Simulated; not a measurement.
# Cs2NaVCl6, PBE +U: a self-consistent calculation at fixed positions

Program: an electronic-structure code (development build), plane waves with its own PAW datasets. The cell is strained, with displaced atoms. It was generated, and needn't be a real material.

## Input

Lengths are in Å, energies in eV and positions fractional. Keys for the starting density, mixing and convergence are left out.

```yaml
crystal:
  lattice:
    - [0.260832, 4.940843, 5.356976]
    - [5.506706, 0.134041, 5.483767]
    - [5.485309, 5.046237, 0.155438]
  atoms:
    - { symbol: Cs, position: [0.252873, 0.239495, 0.270986] }
    - { symbol: Cs, position: [0.762502, 0.756343, 0.739378] }
    - { symbol: Na, position: [0.481518, 0.508824, 0.508282] }
    - { symbol: V, position: [0.986272, 0.998537, 0.992115] }
    - { symbol: Cl, position: [0.230437, 0.771279, 0.756269] }
    - { symbol: Cl, position: [0.795995, 0.243185, 0.752152] }
    - { symbol: Cl, position: [0.770489, 0.233235, 0.22125] }
    - { symbol: Cl, position: [0.212608, 0.77631, 0.231139] }
    - { symbol: Cl, position: [0.755246, 0.787694, 0.223686] }
    - { symbol: Cl, position: [0.247458, 0.223315, 0.767039] }
kpoints:
  mp_grid: { grid: [3, 3, 3], shift: [0.0, 0.0, 0.5] }
magnetization:
  spin_polarized: false
scf:
  occupations: { method: fermi_dirac }
hamiltonian:
  pseudopotentials: { kind: paw }
  xc: pbe
  hubbard:
    projectors: all-electron-ortho-atomic
    sites: [{ species: V, l: d, u: 1.94, j: 0.48 }]
basis:
  ecutwfc: 420
```

## Result

- Free energy: -22231.6116 eV per cell, -2223.1612 eV per atom (its zero depends on the PAW datasets)
- Energy extrapolated to zero smearing: -22231.4393 eV per cell
- Valence electrons: 82
- k-points at the start of the run: 14
- Spin: not polarised

Electrons near each atom are the smooth valence density's integral over a sphere (radii in Å: Cs 1.40, Na 1.40, V 1.40, Cl 1.28). The spheres may overlap, only waves up to 11 Å⁻¹ are summed, and the values aren't ionic charges.

| Atom | Electrons |
|---|---|
| Cs 1 | 6.69 |
| Cs 2 | 6.69 |
| Na 3 | 8.23 |
| V 4 | 12.22 |
| Cl 5 | 6.24 |
| Cl 6 | 6.33 |
| Cl 7 | 6.22 |
| Cl 8 | 6.27 |
| Cl 9 | 6.25 |
| Cl 10 | 6.22 |

Eigenvalues of the Hubbard occupation matrices (for one spin):

- V 4 3d: 0.22 0.30 0.33 0.36 0.57

Long-wave Fourier components of the smooth valence density, as the integral over the cell of the density times exp(-iG·r), in electrons:

| h k l | d, Å | Re | Im |
|---|---|---|---|
| 1 1 1 | 6.209 | 8.40 | 1.39 |
| 0 1 0 | 5.993 | 9.00 | 0.35 |
| 0 0 1 | 5.985 | 5.64 | 1.18 |
| 1 0 0 | 5.819 | 8.39 | -0.16 |
| 0 1 1 | 5.356 | 18.1 | -0.76 |
| 1 1 0 | 5.337 | 18.0 | 1.27 |
| 1 0 1 | 4.923 | 18.3 | 3.58 |
| 1 2 1 | 3.884 | 16.6 | -0.17 |
| 1 1 2 | 3.711 | 16.3 | -0.46 |
| 1 0 -1 | 3.685 | 15.8 | 1.74 |
| 2 1 1 | 3.625 | 16.4 | 3.23 |
| 0 1 -1 | 3.612 | 16.2 | 0.74 |
| 1 -1 0 | 3.543 | 16.0 | 1.30 |
| 1 2 2 | 3.296 | 1.40 | 2.10 |

This state isn't known to be the ground state.
